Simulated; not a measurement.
# NBiCa3, BLYP: a self-consistent calculation at fixed positions

Program: an electronic-structure code (development build), plane waves with its own PAW datasets. The cell is strained, with displaced atoms. It was generated, and needn't be a real material.

## Input

Lengths are in Å, energies in eV and positions fractional. Keys for the starting density, mixing and convergence are left out.

```yaml
crystal:
  lattice:
    - [4.884025, -0.102624, -0.02646]
    - [-0.102624, 5.044894, -0.080975]
    - [-0.02646, -0.080975, 4.752818]
  atoms:
    - { symbol: "N", position: [0.529852, 0.448033, 0.52942] }
    - { symbol: Bi, position: [0.026364, 0.062846, 0.959266] }
    - { symbol: Ca, position: [0.012422, 0.409327, 0.494331] }
    - { symbol: Ca, position: [0.468462, 0.022729, 0.522428] }
    - { symbol: Ca, position: [0.501706, 0.455725, 0.975061] }
kpoints:
  mp_grid: { grid: [4, 4, 4], shift: [0.0, 0.5, 0.5] }
magnetization:
  spin_polarized: false
scf:
  occupations: { method: fermi_dirac }
  lower_state_search: "off"
hamiltonian:
  pseudopotentials: { kind: paw }
  xc: blyp
basis:
  ecutwfc: 420
```

## Result

- Free energy: -18282.4052 eV per cell, -3656.4810 eV per atom (its zero depends on the PAW datasets)
- Energy extrapolated to zero smearing: -18282.4051 eV per cell
- Valence electrons: 50
- k-points at the start of the run: 32
- Spin: not polarised

Electrons near each atom are the smooth valence density's integral over a sphere (radii in Å: N 1.02, Bi 1.40, Ca 1.40). The spheres may overlap, only waves up to 11 Å⁻¹ are summed, and the values aren't ionic charges.

| Atom | Electrons |
|---|---|
| N 1 | 4.84 |
| Bi 2 | 13.17 |
| Ca 3 | 8.66 |
| Ca 4 | 8.70 |
| Ca 5 | 8.74 |

Long-wave Fourier components of the smooth valence density, as its integral over the cell times exp(-iG·r), in electrons:

| h k l | d, Å | Re | Im |
|---|---|---|---|
| 0 1 0 | 5.040 | 0.17 | -13.6 |
| 1 0 0 | 4.881 | -0.60 | -3.08 |
| 0 0 1 | 4.751 | -1.00 | 5.77 |
| 1 -1 0 | 3.581 | 7.90 | 0.00 |
| 0 1 -1 | 3.516 | 3.79 | -1.19 |
| 1 1 0 | 3.435 | 5.99 | -5.97 |
| 1 0 -1 | 3.425 | 5.87 | 0.08 |
| 0 1 1 | 3.401 | 6.40 | 1.96 |
| 1 0 1 | 3.384 | 6.59 | -0.93 |
| 1 -1 1 | 2.881 | 19.3 | 2.98 |
| 1 -1 -1 | 2.839 | 18.0 | -2.34 |
| 1 1 -1 | 2.826 | 17.2 | -2.41 |
| 1 1 1 | 2.743 | 18.0 | 2.36 |
| 0 2 0 | 2.520 | 17.5 | 3.04 |

This state isn't known to be the ground state.
